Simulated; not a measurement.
# Ta2O6Ag2, LDA: a self-consistent calculation at fixed positions

Program: an electronic-structure code (development build), plane waves with its own PAW datasets. The cell is a slab in vacuum. It was generated, and needn't be a real material.

## Input

Lengths are in Å, energies in eV and positions fractional. Keys for the starting density, mixing and convergence are left out.

```yaml
crystal:
  lattice:
    - [5.65417, 0.0, 0.0]
    - [-2.739452, -4.953401, 0.0]
    - [0.0, 0.0, 20.60479021]
  atoms:
    - { symbol: Ta, position: [0.13438, 0.868893, 0.47228344] }
    - { symbol: Ta, position: [0.801329, 0.208966, 0.58747457] }
    - { symbol: O, position: [0.779556, 0.747253, 0.42469867] }
    - { symbol: O, position: [0.333821, 0.149472, 0.41252543] }
    - { symbol: O, position: [0.224177, 0.646825, 0.42719245] }
    - { symbol: O, position: [0.907935, 0.522052, 0.52968559] }
    - { symbol: O, position: [0.504617, 0.027275, 0.53267242] }
    - { symbol: O, position: [0.015809, 0.100244, 0.53356736] }
    - { symbol: Ag, position: [0.770215, 0.202418, 0.42988123] }
    - { symbol: Ag, position: [0.489147, 0.53085, 0.54257937] }
kpoints:
  mp_grid: { grid: [4, 4, 1], shift: [0.0, 0.0, 0.0] }
magnetization:
  spin_polarized: false
scf:
  occupations: { method: fermi_dirac, width: 0.0389 }
  lower_state_search: "off"
hamiltonian:
  pseudopotentials: { kind: paw }
  xc: lda
efield:
  axis: 3
  dipole_correction: true
basis:
  ecutwfc: 420
```

## Result

- Free energy: -37605.2315 eV per cell, -3760.5232 eV per atom (its zero depends on the PAW datasets)
- Energy extrapolated to zero smearing: -37605.2060 eV per cell
- Valence electrons: 100
- k-points at the start of the run: 10
- Spin: not polarised

Electrons near each atom are the smooth valence density's integral over a sphere (radii in Å: Ta 1.40, O 0.95, Ag 1.40). The spheres may overlap, only waves up to 11 Å⁻¹ are summed, and the values aren't ionic charges.

| Atom | Electrons |
|---|---|
| Ta 1 | 11.99 |
| Ta 2 | 11.53 |
| O 3 | 5.41 |
| O 4 | 5.51 |
| O 5 | 5.57 |
| O 6 | 5.62 |
| O 7 | 5.65 |
| O 8 | 5.61 |
| Ag 9 | 17.72 |
| Ag 10 | 17.76 |

Long-wave Fourier components of the smooth valence density, as its integral over the cell times exp(-iG·r), in electrons:

| h k l | d, Å | Re | Im |
|---|---|---|---|
| 0 0 1 | 20.605 | -91.8 | -3.67 |
| 0 0 2 | 10.302 | 69.9 | 6.15 |
| 0 0 3 | 6.868 | -40.7 | -6.22 |
| 0 0 4 | 5.151 | 11.6 | 3.09 |
| 0 1 0 | 4.953 | 1.97 | -12.3 |
| 1 0 0 | 4.948 | -1.07 | 14.4 |
| 1 -1 0 | 4.873 | -9.79 | 1.30 |
| 0 1 1 | 4.816 | 0.11 | 4.80 |
| 0 1 -1 | 4.816 | -2.83 | 15.1 |
| 1 0 1 | 4.811 | -0.63 | -15.4 |
| 1 0 -1 | 4.811 | 2.85 | -9.15 |
| 1 -1 1 | 4.742 | 3.80 | 3.38 |
| 1 -1 -1 | 4.742 | 12.3 | -4.53 |
| 0 1 2 | 4.464 | -2.49 | 5.67 |

This state isn't known to be the ground state.
